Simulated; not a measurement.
# Bi2I5Nd, r2SCAN: a self-consistent calculation at fixed positions

Program: an electronic-structure code (development build), plane waves with its own PAW datasets. The cell is a crystal's, with a point defect. It was generated, and needn't be a real material.

## Input

Lengths are in Å, energies in eV and positions fractional. Keys for the starting density, mixing and convergence are left out.

```yaml
crystal:
  lattice:
    - [5.000441, -0.079976, -0.123686]
    - [-0.079976, 4.961168, -0.102146]
    - [-0.300218, -0.247936, 12.297329]
  atoms:
    - { symbol: Bi, position: [0.486377, 0.513416, 0.749005] }
    - { symbol: I, position: [0.488056, 0.462703, 0.24063] }
    - { symbol: Nd, position: [0.007811, 0.986703, 0.007176] }
    - { symbol: I, position: [0.004694, 0.97393, 0.50432] }
    - { symbol: I, position: [0.505508, 0.971303, 0.848264] }
    - { symbol: I, position: [0.984406, 0.495455, 0.850171] }
    - { symbol: I, position: [0.489042, 0.003794, 0.166864] }
    - { symbol: Bi, position: [0.022854, 0.519024, 0.152967] }
kpoints:
  mp_grid: { grid: [4, 4, 2], shift: [0.0, 0.0, 0.0] }
magnetization:
  spin_polarized: false
scf:
  occupations: { method: fermi_dirac, width: 0.0284 }
hamiltonian:
  pseudopotentials: { kind: paw }
  xc: r2scan
basis:
  ecutwfc: 500
```

## Result

- Free energy: -69799.0210 eV per cell, -8724.8776 eV per atom (its zero depends on the PAW datasets)
- Energy extrapolated to zero smearing: -69799.0004 eV per cell
- Valence electrons: 129
- k-points at the start of the run: 20
- Spin: not polarised

Electrons near each atom are the smooth valence density's integral over a sphere (radii in Å: Bi 1.40, I 1.40, Nd 1.40). The spheres may overlap, only waves up to 11 Å⁻¹ are summed, and the values aren't ionic charges.

| Atom | Electrons |
|---|---|
| Bi 1 | 12.98 |
| I 2 | 15.45 |
| Nd 3 | 11.67 |
| I 4 | 15.02 |
| I 5 | 15.35 |
| I 6 | 15.30 |
| I 7 | 15.38 |
| Bi 8 | 13.17 |

Long-wave Fourier components of the smooth valence density, as its integral over the cell times exp(-iG·r), in electrons:

| h k l | d, Å | Re | Im |
|---|---|---|---|
| 0 0 1 | 12.278 | 32.9 | -1.59 |
| 0 0 2 | 6.139 | -21.6 | -0.47 |
| 1 0 0 | 4.994 | -3.03 | -3.73 |
| 0 1 0 | 4.956 | 1.17 | 4.07 |
| 1 0 -1 | 4.709 | -0.97 | -4.82 |
| 0 1 -1 | 4.664 | 0.53 | 0.95 |
| 1 0 1 | 4.547 | -8.18 | 3.80 |
| 0 1 1 | 4.530 | -9.04 | -0.54 |
| 0 0 3 | 4.093 | -52.4 | 6.57 |
| 1 0 -2 | 3.973 | 50.0 | 0.15 |
| 0 1 -2 | 3.938 | 40.5 | 5.26 |
| 1 0 2 | 3.782 | 40.9 | 2.53 |
| 0 1 2 | 3.780 | 37.4 | 2.27 |
| 1 -1 0 | 3.578 | -3.84 | -2.70 |

This state isn't known to be the ground state.
